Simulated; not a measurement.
# O2NaV, a composed functional: a self-consistent calculation at fixed positions

Program: an electronic-structure code (development build), plane waves with its own PAW datasets. The cell is a known structure type with other elements put in, at an estimated volume. It was generated, and needn't be a real material.

## Input

Lengths are in Å, energies in eV and positions fractional. Keys for the starting density, mixing and convergence are left out.

```yaml
crystal:
  lattice:
    - [0.0, 2.862991, 0.0]
    - [2.817944, -1.431495, 0.0]
    - [-0.570346, -1.431495, -5.320798]
  atoms:
    - { symbol: O, position: [0.483, 0.761, 0.205] }
    - { symbol: O, position: [0.517, 0.239, 0.795] }
    - { symbol: Na, position: [0.0, 0.5, 0.5] }
    - { symbol: V, position: [0.0, 0.0, 0.0], spin: 2.0 }
kpoints:
  mp_grid: { grid: [4, 4, 2], shift: [0, 0, 0] }
magnetization:
  spin_polarized: true
scf:
  occupations: { method: methfessel_paxton, width: 0.1118 }
hamiltonian:
  pseudopotentials: { kind: paw }
  xc:
    exchange: pbe
    correlation: pbe
    exx: { coeff: 0.234, omega: 0.21 }
basis:
  ecutwfc: 420
```

## Result

The hybrid ran on the mesh above. Its free energy and density were then corrected to a 7×6×4 mesh, by adding the change that a PBE run showed between the two meshes.

- Free energy: -5536.1926 eV per cell, -1384.0482 eV per atom (its zero depends on the PAW datasets)
- Valence electrons: 34
- k-points at the start of the run: 20
- Spin: collinear
- Total spin moment of the cell: about 2.0 μB

Electrons near each atom are the smooth valence density's integral over a sphere (radii in Å: O 0.95, Na 1.40, V 1.40). The spheres may overlap, only waves up to 11 Å⁻¹ are summed, and the values aren't ionic charges. The spin moments are the program's own, from other spheres that don't overlap.

| Atom | Electrons | Spin moment, μB |
|---|---|---|
| O 1 | 5.78 | 0.01 |
| O 2 | 5.78 | 0.01 |
| Na 3 | 8.55 | 0.00 |
| V 4 | 12.74 | 1.52 |

Long-wave Fourier components of the smooth valence density, as its integral over the cell times exp(-iG·r), in electrons:

| h k l | d, Å | Re | Im |
|---|---|---|---|
| 0 0 1 | 5.321 | 6.08 | 0.00 |
| 0 1 0 | 2.802 | 1.92 | 0.00 |
| 0 0 2 | 2.660 | 6.82 | 0.00 |
| 0 1 -1 | 2.596 | 5.96 | 0.00 |
| 1 0 -1 | 2.507 | -0.40 | 0.00 |
| 1 -1 0 | 2.507 | -0.39 | 0.00 |
| 1 -1 -1 | 2.453 | 5.41 | 0.00 |
| 1 0 0 | 2.453 | 5.41 | 0.00 |
| 0 1 1 | 2.377 | 20.2 | 0.00 |
| 1 0 -2 | 2.119 | 17.6 | 0.00 |
| 1 -1 1 | 2.119 | 17.6 | 0.00 |
| 0 1 -2 | 2.041 | -3.21 | 0.00 |
| 1 -1 -2 | 2.024 | -1.87 | 0.00 |
| 1 0 1 | 2.024 | -1.87 | 0.00 |

This state isn't known to be the ground state.
